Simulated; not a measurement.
# GeN, PBE: a self-consistent calculation at fixed positions

Program: an electronic-structure code (development build), plane waves with its own PAW datasets. The cell is a known structure type with other elements put in, then strained and with its atoms displaced. It was generated, and needn't be a real material.

## Input

Lengths are in Å, energies in eV and positions fractional. Keys for the starting density, mixing and convergence are left out.

```yaml
crystal:
  lattice:
    - [0.066291, 2.327515, 2.213133]
    - [2.310565, 0.048372, 2.231052]
    - [2.261848, 2.296717, 0.097089]
  atoms:
    - { symbol: Ge, position: [0.01156, 0.020487, 0.975881] }
    - { symbol: "N", position: [0.489436, 0.479568, 0.534108] }
kpoints:
  mp_grid: { grid: [7, 7, 7], shift: [0.5, 0.5, 0.0] }
magnetization:
  spin_polarized: false
scf:
  occupations: { method: fermi_dirac }
  lower_state_search: "off"
hamiltonian:
  pseudopotentials: { kind: paw }
  xc: pbe
basis:
  ecutwfc: 420
```

## Result

- Free energy: -4677.5866 eV per cell, -2338.7933 eV per atom (its zero depends on the PAW datasets)
- Energy extrapolated to zero smearing: -4677.5724 eV per cell
- Valence electrons: 19
- k-points at the start of the run: 172
- Spin: not polarised

Electrons near each atom are the smooth valence density's integral over a sphere (radii in Å: Ge 1.40, N 1.02). The spheres may overlap, only waves up to 11 Å⁻¹ are summed, and the values aren't ionic charges.

| Atom | Electrons |
|---|---|
| Ge 1 | 13.12 |
| N 2 | 4.81 |

Long-wave Fourier components of the smooth valence density, as its integral over the cell times exp(-iG·r), in electrons:

| h k l | d, Å | Re | Im |
|---|---|---|---|
| 1 1 1 | 2.665 | 5.87 | -0.38 |
| 0 1 0 | 2.590 | 5.78 | -1.49 |
| 1 0 0 | 2.560 | 5.79 | -0.82 |
| 0 0 1 | 2.512 | 5.74 | 1.89 |
| 1 0 1 | 2.287 | 10.6 | 0.25 |
| 0 1 1 | 2.251 | 10.5 | -0.04 |
| 1 1 0 | 2.170 | 9.95 | -1.07 |
| 1 1 2 | 1.609 | 7.21 | 0.33 |
| 1 2 1 | 1.604 | 7.15 | -0.94 |
| 2 1 1 | 1.603 | 7.18 | -0.68 |
| 1 -1 0 | 1.599 | 7.21 | 0.26 |
| 0 1 -1 | 1.547 | 6.60 | -1.25 |
| 1 0 -1 | 1.523 | 6.57 | -0.99 |
| 2 1 2 | 1.394 | 4.45 | 0.26 |

This state isn't known to be the ground state.
